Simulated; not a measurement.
# As4S8Na4, a composed functional: a self-consistent calculation at fixed positions

Program: an electronic-structure code (development build), plane waves with its own PAW datasets. The cell is strained, with displaced atoms. It was generated, and needn't be a real material.

## Input

Lengths are in Å, energies in eV and positions fractional. Keys for the starting density, mixing and convergence are left out.

```yaml
crystal:
  lattice:
    - [6.098425, 0.083376, -0.038696]
    - [0.160655, 11.115179, -0.121764]
    - [-0.335613, -0.064171, 5.60687]
  atoms:
    - { symbol: As, position: [0.481698, 0.141324, 0.799886] }
    - { symbol: As, position: [0.529834, 0.651001, 0.666802] }
    - { symbol: As, position: [0.566147, 0.877771, 0.211656] }
    - { symbol: As, position: [0.497802, 0.343391, 0.231355] }
    - { symbol: S, position: [0.504052, 0.178065, 0.379434] }
    - { symbol: S, position: [0.434344, 0.67079, 0.169594] }
    - { symbol: S, position: [0.462893, 0.832488, 0.622754] }
    - { symbol: S, position: [0.518927, 0.325949, 0.889079] }
    - { symbol: Na, position: [0.998746, 0.134014, 0.264914] }
    - { symbol: Na, position: [0.031437, 0.616865, 0.283523] }
    - { symbol: Na, position: [0.942424, 0.892438, 0.747163] }
    - { symbol: Na, position: [0.045679, 0.362048, 0.784348] }
    - { symbol: S, position: [0.071706, 0.371686, 0.288101] }
    - { symbol: S, position: [0.910239, 0.875661, 0.242074] }
    - { symbol: S, position: [0.851971, 0.614832, 0.721932] }
    - { symbol: S, position: [0.111132, 0.118461, 0.767511] }
kpoints:
  mp_grid: { grid: [3, 2, 3], shift: [0.0, 0.5, 0.0] }
magnetization:
  spin_polarized: false
scf:
  occupations: { method: fermi_dirac }
  lower_state_search: "off"
hamiltonian:
  pseudopotentials: { kind: paw }
  xc: { exchange: { pbe: 0.6, b88: 0.4 }, correlation: pbesol }
basis:
  ecutwfc: 420
```

## Result

- Free energy: -32676.8283 eV per cell, -2042.3018 eV per atom (its zero depends on the PAW datasets)
- Energy extrapolated to zero smearing: -32676.8148 eV per cell
- Valence electrons: 144
- k-points at the start of the run: 9
- Spin: not polarised

Electrons near each atom are the smooth valence density's integral over a sphere (radii in Å: As 1.40, S 1.32, Na 1.40). The spheres may overlap, only waves up to 11 Å⁻¹ are summed, and the values aren't ionic charges.

| Atom | Electrons |
|---|---|
| As 1 | 14.16 |
| As 2 | 14.50 |
| As 3 | 14.05 |
| As 4 | 14.68 |
| S 5 | 5.57 |
| S 6 | 5.19 |
| S 7 | 5.50 |
| S 8 | 5.86 |
| Na 9 | 8.27 |
| Na 10 | 8.29 |
| Na 11 | 8.25 |
| Na 12 | 8.28 |
| S 13 | 5.23 |
| S 14 | 5.45 |
| S 15 | 5.56 |
| S 16 | 5.33 |

Long-wave Fourier components of the smooth valence density, as the integral over the cell of the density times exp(-iG·r), in electrons:

| h k l | d, Å | Re | Im |
|---|---|---|---|
| 0 1 0 | 11.110 | 3.46 | -3.64 |
| 1 0 0 | 6.084 | -23.7 | 3.92 |
| 0 0 1 | 5.604 | -0.91 | -3.13 |
| 0 2 0 | 5.555 | -20.8 | 0.00 |
| 1 1 0 | 5.397 | -15.3 | 4.42 |
| 1 -1 0 | 5.277 | 12.4 | 4.77 |
| 0 1 -1 | 5.047 | 4.08 | -11.7 |
| 0 1 1 | 4.961 | 2.59 | -8.36 |
| 1 0 -1 | 4.263 | -3.29 | -0.35 |
| 1 2 0 | 4.158 | 13.0 | 3.20 |
| 1 -2 0 | 4.049 | 25.3 | 0.68 |
| 1 1 -1 | 4.028 | -14.4 | 11.5 |
| 1 0 1 | 3.993 | -1.70 | -1.07 |
| 0 2 -1 | 3.988 | -18.8 | 9.06 |

This state isn't known to be the ground state.
